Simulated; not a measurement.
# Se3PrCr, a composed functional: a self-consistent calculation at fixed positions

Program: an electronic-structure code (development build), plane waves with its own PAW datasets. The cell is a known structure type with other elements put in, at an estimated volume. It was generated, and needn't be a real material.

## Input

Lengths are in Å, energies in eV and positions fractional. Keys for the starting density, mixing and convergence are left out.

```yaml
crystal:
  lattice:
    - [4.771551, 0.0, 0.0]
    - [0.0, 4.771551, 0.0]
    - [0.0, 0.0, 4.771551]
  atoms:
    - { symbol: Se, position: [0.5, 0.5, 0.0] }
    - { symbol: Se, position: [0.0, 0.5, 0.5] }
    - { symbol: Se, position: [0.5, 0.0, 0.5] }
    - { symbol: Pr, position: [0.0, 0.0, 0.0], spin: 2.0 }
    - { symbol: Cr, position: [0.5, 0.5, 0.5], spin: 3.0 }
kpoints:
  mp_grid: { grid: [4, 4, 4], shift: [0, 0, 0] }
magnetization:
  spin_polarized: true
scf:
  occupations: { method: gaussian, width: 0.2515 }
hamiltonian:
  pseudopotentials: { kind: paw }
  xc:
    exchange: pbe
    correlation: pbe
    exx: [{ coeff: 0.338, omega: 0.464 }, { coeff: 0.075 }]
basis:
  ecutwfc: 420
```

## Result

- Free energy: -26733.6639 eV per cell, -5346.7328 eV per atom (its zero depends on the PAW datasets)
- Energy extrapolated to zero smearing: -26733.6501 eV per cell
- Valence electrons: 75
- k-points at the start of the run: 10
- Spin: collinear
- Total spin moment of the cell: about 5.2 μB

Electrons near each atom are the smooth valence density's integral over a sphere (radii in Å: Se 1.40, Pr 1.40, Cr 1.40). The spheres may overlap, only waves up to 11 Å⁻¹ are summed, and the values aren't ionic charges. The spin moments are the program's own, from other spheres that don't overlap.

| Atom | Electrons | Spin moment, μB |
|---|---|---|
| Se 1 | 15.26 | -0.03 |
| Se 2 | 15.26 | -0.03 |
| Se 3 | 15.26 | -0.03 |
| Pr 4 | 10.10 | 2.10 |
| Cr 5 | 13.71 | 2.80 |

Long-wave Fourier components of the smooth valence density, as its integral over the cell times exp(-iG·r), in electrons:

| h k l | d, Å | Re | Im |
|---|---|---|---|
| 0 0 1 | 4.772 | -16.5 | 0.00 |
| 0 1 0 | 4.772 | -16.5 | 0.00 |
| 1 0 0 | 4.772 | -16.5 | 0.00 |
| 0 1 1 | 3.374 | 4.59 | 0.00 |
| 0 1 -1 | 3.374 | 4.58 | 0.00 |
| 1 0 1 | 3.374 | 4.59 | 0.00 |
| 1 0 -1 | 3.374 | 4.58 | 0.00 |
| 1 1 0 | 3.374 | 4.59 | 0.00 |
| 1 -1 0 | 3.374 | 4.58 | 0.00 |
| 1 1 1 | 2.755 | 27.0 | 0.00 |
| 1 1 -1 | 2.755 | 26.9 | 0.00 |
| 1 -1 1 | 2.755 | 26.9 | 0.00 |
| 1 -1 -1 | 2.755 | 26.9 | 0.00 |
| 0 0 2 | 2.386 | 39.1 | 0.00 |

This state isn't known to be the ground state. An open f shell has many self-consistent states, and a run often ends in a higher one.
